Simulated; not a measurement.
# I2Ag2, r2SCAN: a self-consistent calculation at fixed positions

Program: an electronic-structure code (development build), plane waves with its own PAW datasets. The cell is strained, with displaced atoms. It was generated, and needn't be a real material.

## Input

Lengths are in Å, energies in eV and positions fractional. Keys for the starting density, mixing and convergence are left out.

```yaml
crystal:
  lattice:
    - [2.249273, 3.903235, -0.002539]
    - [-2.312986, 3.94002, 0.008222]
    - [-0.017587, 0.005362, 7.446428]
  atoms:
    - { symbol: I, position: [0.356579, 0.351269, 0.001511] }
    - { symbol: I, position: [0.679893, 0.65302, 0.492654] }
    - { symbol: Ag, position: [0.322639, 0.34101, 0.631792] }
    - { symbol: Ag, position: [0.656683, 0.684001, 0.130594] }
kpoints:
  mp_grid: { grid: [5, 5, 3], shift: [0.5, 0.0, 0.5] }
magnetization:
  spin_polarized: false
scf:
  occupations: { method: methfessel_paxton, width: 0.0219 }
  lower_state_search: "off"
hamiltonian:
  pseudopotentials: { kind: paw }
  xc: r2scan
basis:
  ecutwfc: 500
```

## Result

- Free energy: -30265.0297 eV per cell, -7566.2574 eV per atom (its zero depends on the PAW datasets)
- Energy extrapolated to zero smearing: -30265.0297 eV per cell
- Valence electrons: 72
- k-points at the start of the run: 38
- Spin: not polarised

Electrons near each atom are the smooth valence density's integral over a sphere (radii in Å: I 1.40, Ag 1.40). The spheres may overlap, only waves up to 11 Å⁻¹ are summed, and the values aren't ionic charges.

| Atom | Electrons |
|---|---|
| I 1 | 15.17 |
| I 2 | 15.17 |
| Ag 3 | 18.02 |
| Ag 4 | 18.06 |

Long-wave Fourier components of the smooth valence density, as the integral over the cell of the density times exp(-iG·r), in electrons:

| h k l | d, Å | Re | Im |
|---|---|---|---|
| 0 0 1 | 7.446 | 0.11 | -0.77 |
| 0 1 0 | 3.971 | -28.4 | 1.29 |
| 1 1 0 | 3.921 | -24.9 | 1.41 |
| 1 0 0 | 3.916 | -27.5 | 0.52 |
| 0 0 2 | 3.723 | 21.4 | -27.9 |
| 0 1 1 | 3.511 | 19.4 | -2.96 |
| 0 1 -1 | 3.497 | -17.3 | -0.77 |
| 1 1 1 | 3.472 | -15.3 | 5.21 |
| 1 0 -1 | 3.471 | -21.3 | -4.20 |
| 1 1 -1 | 3.468 | 20.1 | 4.24 |
| 1 0 1 | 3.461 | 14.7 | -1.38 |
| 0 1 2 | 2.723 | -9.81 | 10.9 |
| 0 1 -2 | 2.710 | -9.87 | -10.4 |
| 1 0 -2 | 2.703 | -7.02 | -10.0 |

This state isn't known to be the ground state.
